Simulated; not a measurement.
# BaOsO3, r2SCAN: a self-consistent calculation at fixed positions

Program: an electronic-structure code (development build), plane waves with its own PAW datasets. The cell is a known structure type with other elements put in, at an estimated volume. It was generated, and needn't be a real material.

## Input

Lengths are in Å, energies in eV and positions fractional. Keys for the starting density, mixing and convergence are left out.

```yaml
crystal:
  lattice:
    - [4.097582, 0.0, 0.0]
    - [0.0, 4.097582, 0.0]
    - [0.0, 0.0, 4.097582]
  atoms:
    - { symbol: Ba, position: [0.5, 0.5, 0.5] }
    - { symbol: Os, position: [0.0, 0.0, 0.0] }
    - { symbol: O, position: [0.0, 0.5, 0.0] }
    - { symbol: O, position: [0.5, 0.0, 0.0] }
    - { symbol: O, position: [0.0, 0.0, 0.5] }
kpoints:
  mp_grid: { grid: [5, 5, 5], shift: [0.0, 0.0, 0.0] }
magnetization:
  spin_polarized: false
scf:
  occupations: { method: fermi_dirac }
  lower_state_search: "off"
hamiltonian:
  pseudopotentials: { kind: paw }
  xc: r2scan
basis:
  ecutwfc: 500
```

## Result

- Free energy: -19069.3224 eV per cell, -3813.8645 eV per atom (its zero depends on the PAW datasets)
- Energy extrapolated to zero smearing: -19069.2427 eV per cell
- Valence electrons: 44
- k-points at the start of the run: 10
- Spin: not polarised

Electrons near each atom are the smooth valence density's integral over a sphere (radii in Å: Ba 1.40, Os 1.40, O 0.95). The spheres may overlap, only waves up to 11 Å⁻¹ are summed, and the values aren't ionic charges.

| Atom | Electrons |
|---|---|
| Ba 1 | 7.38 |
| Os 2 | 15.01 |
| O 3 | 5.72 |
| O 4 | 5.72 |
| O 5 | 5.72 |

Long-wave Fourier components of the smooth valence density, as its integral over the cell times exp(-iG·r), in electrons:

| h k l | d, Å | Re | Im |
|---|---|---|---|
| 0 0 1 | 4.098 | 11.2 | 0.00 |
| 0 1 0 | 4.098 | 11.2 | 0.00 |
| 1 0 0 | 4.098 | 11.2 | 0.00 |
| 0 1 1 | 2.897 | 7.39 | 0.00 |
| 0 1 -1 | 2.897 | 7.39 | 0.00 |
| 1 0 1 | 2.897 | 7.39 | 0.00 |
| 1 0 -1 | 2.897 | 7.39 | 0.00 |
| 1 1 0 | 2.897 | 7.39 | 0.00 |
| 1 -1 0 | 2.897 | 7.39 | 0.00 |
| 1 1 1 | 2.366 | -6.27 | 0.00 |
| 1 1 -1 | 2.366 | -6.27 | 0.00 |
| 1 -1 1 | 2.366 | -6.27 | 0.00 |
| 1 -1 -1 | 2.366 | -6.27 | 0.00 |
| 0 0 2 | 2.049 | 15.7 | 0.00 |

This state isn't known to be the ground state.
